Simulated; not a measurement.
# Gd2O2S, r2SCAN0: a self-consistent calculation at fixed positions

Program: an electronic-structure code (development build), plane waves with its own PAW datasets. The cell is strained, with displaced atoms. It was generated, and needn't be a real material.

## Input

Lengths are in Å, energies in eV and positions fractional. Keys for the starting density, mixing and convergence are left out.

```yaml
crystal:
  lattice:
    - [3.738247, 0.11742, -0.073444]
    - [-1.767435, 3.275822, -0.056612]
    - [-0.127052, -0.186438, 6.997616]
  atoms:
    - { symbol: Gd, position: [0.346883, 0.662991, 0.268235], spin: 7.0 }
    - { symbol: Gd, position: [0.662318, 0.336046, 0.727475], spin: 7.0 }
    - { symbol: O, position: [0.362122, 0.67814, 0.633477], spin: 0.0 }
    - { symbol: O, position: [0.662982, 0.345093, 0.357709], spin: 0.0 }
    - { symbol: S, position: [0.938715, 0.979651, 0.999939], spin: 0.0 }
kpoints:
  mp_grid: { grid: [3, 3, 2], shift: [0, 0, 0] }
magnetization:
  spin_polarized: true
scf:
  occupations: { method: gaussian, width: 0.0209 }
  lower_state_search: full
hamiltonian:
  pseudopotentials: { kind: paw }
  xc: r2scan0
basis:
  ecutwfc: 500
```

## Result

The hybrid ran on the mesh above. Its free energy and density were then corrected to a 5×5×3 mesh, by adding the change that an r2SCAN run showed between the two meshes.

- Free energy: -20741.8392 eV per cell, -4148.3678 eV per atom (its zero depends on the PAW datasets)
- Valence electrons: 54
- k-points at the start of the run: 10
- Spin: collinear
- Total spin moment of the cell: about 0.0 μB

Electrons near each atom are the smooth valence density's integral over a sphere (radii in Å: Gd 1.40, O 0.95, S 1.32). The spheres may overlap, only waves up to 11 Å⁻¹ are summed, and the values aren't ionic charges. The spin moments are the program's own, from other spheres that don't overlap.

| Atom | Electrons | Spin moment, μB |
|---|---|---|
| Gd 1 | 15.74 | -6.82 |
| Gd 2 | 15.72 | 6.84 |
| O 3 | 5.77 | -0.03 |
| O 4 | 5.78 | 0.03 |
| S 5 | 5.52 | 0.00 |

Long-wave Fourier components of the smooth valence density, as its integral over the cell times exp(-iG·r), in electrons:

| h k l | d, Å | Re | Im |
|---|---|---|---|
| 0 0 1 | 6.986 | -6.24 | -0.28 |
| 0 0 2 | 3.493 | -20.8 | -0.69 |
| 1 0 0 | 3.341 | -15.2 | 2.05 |
| 0 1 0 | 3.326 | -13.4 | 0.76 |
| 1 -1 0 | 3.174 | -10.5 | 1.09 |
| 1 0 -1 | 3.085 | 19.6 | 0.51 |
| 0 1 -1 | 3.067 | -4.51 | -0.39 |
| 1 0 1 | 2.948 | -4.02 | 0.78 |
| 0 1 1 | 2.943 | 18.3 | 0.79 |
| 1 -1 -1 | 2.895 | -5.74 | 1.13 |
| 1 -1 1 | 2.884 | 17.6 | 0.21 |
| 1 0 -2 | 2.488 | 14.3 | -0.61 |
| 0 1 -2 | 2.475 | 8.08 | 0.70 |
| 1 -1 -2 | 2.354 | 5.79 | 0.16 |

This state isn't known to be the ground state.
